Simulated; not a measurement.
# Os3Sc, BLYP: a self-consistent calculation at fixed positions

Program: an electronic-structure code (development build), plane waves with its own PAW datasets. The cell is a known structure type with other elements put in, at an estimated volume. It was generated, and needn't be a real material.

## Input

Lengths are in Å, energies in eV and positions fractional. Keys for the starting density, mixing and convergence are left out.

```yaml
crystal:
  lattice:
    - [3.98493916, 0.0, 0.0]
    - [0.0, 3.98493916, 0.0]
    - [0.0, 0.0, 3.98493916]
  atoms:
    - { symbol: Os, position: [0.0, 0.5, 0.5] }
    - { symbol: Os, position: [0.5, 0.0, 0.5] }
    - { symbol: Os, position: [0.5, 0.5, 0.0] }
    - { symbol: Sc, position: [0.0, 0.0, 0.0] }
kpoints:
  mp_grid: { grid: [5, 5, 5], shift: [0.0, 0.0, 0.0] }
magnetization:
  spin_polarized: false
scf:
  occupations: { method: cold, width: 0.1161 }
  lower_state_search: "off"
hamiltonian:
  pseudopotentials: { kind: paw }
  xc: blyp
basis:
  ecutwfc: 420
```

## Result

- Free energy: -36370.1674 eV per cell, -9092.5418 eV per atom (its zero depends on the PAW datasets)
- Energy extrapolated to zero smearing: -36370.1644 eV per cell
- Valence electrons: 59
- k-points at the start of the run: 10
- Spin: not polarised

Electrons near each atom are the smooth valence density's integral over a sphere (radii in Å: Os 1.40, Sc 1.40). The spheres may overlap, only waves up to 11 Å⁻¹ are summed, and the values aren't ionic charges.

| Atom | Electrons |
|---|---|
| Os 1 | 14.91 |
| Os 2 | 14.91 |
| Os 3 | 14.91 |
| Sc 4 | 10.04 |

Long-wave Fourier components of the smooth valence density, as its integral over the cell times exp(-iG·r), in electrons:

| h k l | d, Å | Re | Im |
|---|---|---|---|
| 0 0 1 | 3.985 | -3.58 | 0.00 |
| 0 1 0 | 3.985 | -3.58 | 0.00 |
| 1 0 0 | 3.985 | -3.58 | 0.00 |
| 0 1 1 | 2.818 | -2.48 | 0.00 |
| 0 1 -1 | 2.818 | -2.48 | 0.00 |
| 1 0 1 | 2.818 | -2.48 | 0.00 |
| 1 0 -1 | 2.818 | -2.48 | 0.00 |
| 1 1 0 | 2.818 | -2.48 | 0.00 |
| 1 -1 0 | 2.818 | -2.48 | 0.00 |
| 1 1 1 | 2.301 | 24.3 | 0.00 |
| 1 1 -1 | 2.301 | 24.3 | 0.00 |
| 1 -1 1 | 2.301 | 24.3 | 0.00 |
| 1 -1 -1 | 2.301 | 24.3 | 0.00 |
| 0 0 2 | 1.992 | 19.1 | 0.00 |

This state isn't known to be the ground state.
